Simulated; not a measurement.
# SNH3, PBE: a self-consistent calculation at fixed positions

Program: an electronic-structure code (development build), plane waves with its own PAW datasets. The system is an isolated atom, molecule or cluster in a periodic box.

## Input

Lengths are in Å, energies in eV and positions fractional. Keys for the starting density, mixing and convergence are left out.

```yaml
crystal:
  lattice:
    - [12.662077, 0.0, 0.0]
    - [0.0, 12.41322, 0.0]
    - [0.0, 0.0, 13.034123]
  atoms:
    - { symbol: S, position: [0.494955144, 0.427460089, 0.467720563] }
    - { symbol: "N", position: [0.495219563, 0.560614718, 0.5181328] }
    - { symbol: H, position: [0.58094111, 0.432386841, 0.407097271] }
    - { symbol: H, position: [0.41905889, 0.572539911, 0.537880577] }
    - { symbol: H, position: [0.532937402, 0.548521755, 0.592902729] }
kpoints:
  mp_grid: { grid: [1, 1, 1], shift: [0.0, 0.0, 0.0] }
magnetization:
  spin_polarized: false
scf:
  occupations: { method: gaussian, width: 0.0141 }
  lower_state_search: "off"
hamiltonian:
  pseudopotentials: { kind: paw }
  xc: pbe
basis:
  ecutwfc: 420
```

## Result

- Free energy: -1333.5289 eV per cell, -266.7058 eV per atom (its zero depends on the PAW datasets)
- Energy extrapolated to zero smearing: -1333.5289 eV per cell
- Valence electrons: 14
- k-points at the start of the run: 1
- Spin: not polarised

Electrons near each atom are the smooth valence density's integral over a sphere (radii in Å: S 1.32, N 1.02, H 0.66). The spheres may overlap, only waves up to 11 Å⁻¹ are summed, and the values aren't ionic charges.

| Atom | Electrons |
|---|---|
| S 1 | 5.67 |
| N 2 | 5.23 |
| H 3 | 0.76 |
| H 4 | 0.98 |
| H 5 | 0.84 |

Long-wave Fourier components of the smooth valence density, as its integral over the cell times exp(-iG·r), in electrons:

| h k l | d, Å | Re | Im |
|---|---|---|---|
| 0 0 1 | 13.034 | -13.1 | -0.47 |
| 1 0 0 | 12.662 | -13.3 | -0.13 |
| 0 1 0 | 12.413 | -12.3 | -0.41 |
| 1 0 1 | 9.082 | 12.6 | 0.57 |
| 1 0 -1 | 9.082 | 12.2 | -0.21 |
| 0 1 1 | 8.989 | 10.4 | 0.65 |
| 0 1 -1 | 8.989 | 12.5 | -0.07 |
| 1 1 0 | 8.864 | 11.9 | 0.44 |
| 1 -1 0 | 8.864 | 11.4 | -0.23 |
| 1 1 1 | 7.330 | -10.3 | -0.72 |
| 1 1 -1 | 7.330 | -12.0 | -0.05 |
| 1 -1 1 | 7.330 | -11.8 | -0.19 |
| 1 -1 -1 | 7.330 | -9.52 | 0.34 |
| 0 0 2 | 6.517 | 10.6 | 0.65 |

This state isn't known to be the ground state.
